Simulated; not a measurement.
# LuMoS2, a composed functional: a self-consistent calculation at fixed positions

Program: an electronic-structure code (development build), plane waves with its own PAW datasets. The cell is a known structure type with other elements put in, at an estimated volume. It was generated, and needn't be a real material.

## Input

Lengths are in Å, energies in eV and positions fractional. Keys for the starting density, mixing and convergence are left out.

```yaml
crystal:
  lattice:
    - [3.824325, 0.0, 0.0]
    - [-1.912163, 3.311964, 0.0]
    - [0.0, -2.207973, 6.503456]
  atoms:
    - { symbol: Lu, position: [0.5, 0.0, 0.5], spin: 0.0 }
    - { symbol: Mo, position: [0.0, 0.0, 0.0], spin: 2.0 }
    - { symbol: S, position: [0.24146, 0.48292, 0.72438], spin: 0.0 }
    - { symbol: S, position: [0.75854, 0.51708, 0.27562], spin: 0.0 }
kpoints:
  mp_grid: { grid: [3, 4, 2], shift: [0, 0, 0] }
magnetization:
  spin_polarized: true
scf:
  occupations: { method: fermi_dirac }
hamiltonian:
  pseudopotentials: { kind: paw }
  xc:
    exchange: pbe
    correlation: pbe
    exx: [{ coeff: 0.386, omega: 0.811 }, { coeff: 0.106 }]
basis:
  ecutwfc: 420
```

## Result

The hybrid ran on the mesh above. Its free energy and density were then corrected to a 6×6×3 mesh, by adding the change that a PBE run showed between the two meshes.

- Free energy: -21498.8760 eV per cell, -5374.7190 eV per atom (its zero depends on the PAW datasets)
- Valence electrons: 51
- Spin: collinear
- Total spin moment of the cell: about 4.3 μB

Electrons near each atom are the smooth valence density's integral over a sphere (radii in Å: Lu 1.40, Mo 1.40, S 1.32). The spheres may overlap, only waves up to 11 Å⁻¹ are summed, and the values aren't ionic charges. The spin moments are the program's own, from other spheres that don't overlap.

| Atom | Electrons | Spin moment, μB |
|---|---|---|
| Lu 1 | 22.96 | 0.01 |
| Mo 2 | 12.28 | 3.31 |
| S 3 | 5.51 | 0.07 |
| S 4 | 5.51 | 0.07 |

Long-wave Fourier components of the smooth valence density, as its integral over the cell times exp(-iG·r), in electrons:

| h k l | d, Å | Re | Im |
|---|---|---|---|
| 0 0 1 | 6.503 | -12.1 | 0.00 |
| 1 0 0 | 3.265 | -9.22 | 0.00 |
| 1 -1 0 | 3.265 | -9.25 | 0.00 |
| 0 1 -1 | 3.265 | -9.22 | 0.00 |
| 0 0 2 | 3.252 | 20.7 | 0.00 |
| 1 0 -1 | 3.136 | 20.0 | 0.00 |
| 1 -1 1 | 3.136 | 20.0 | 0.00 |
| 0 1 0 | 3.136 | 20.0 | 0.00 |
| 0 1 -2 | 2.740 | 27.7 | 0.00 |
| 1 0 1 | 2.740 | 27.7 | 0.00 |
| 1 -1 -1 | 2.740 | 27.6 | 0.00 |
| 1 -1 2 | 2.525 | -7.88 | 0.00 |
| 0 1 1 | 2.525 | -7.92 | 0.00 |
| 1 0 -2 | 2.525 | -7.91 | 0.00 |

This state isn't known to be the ground state.
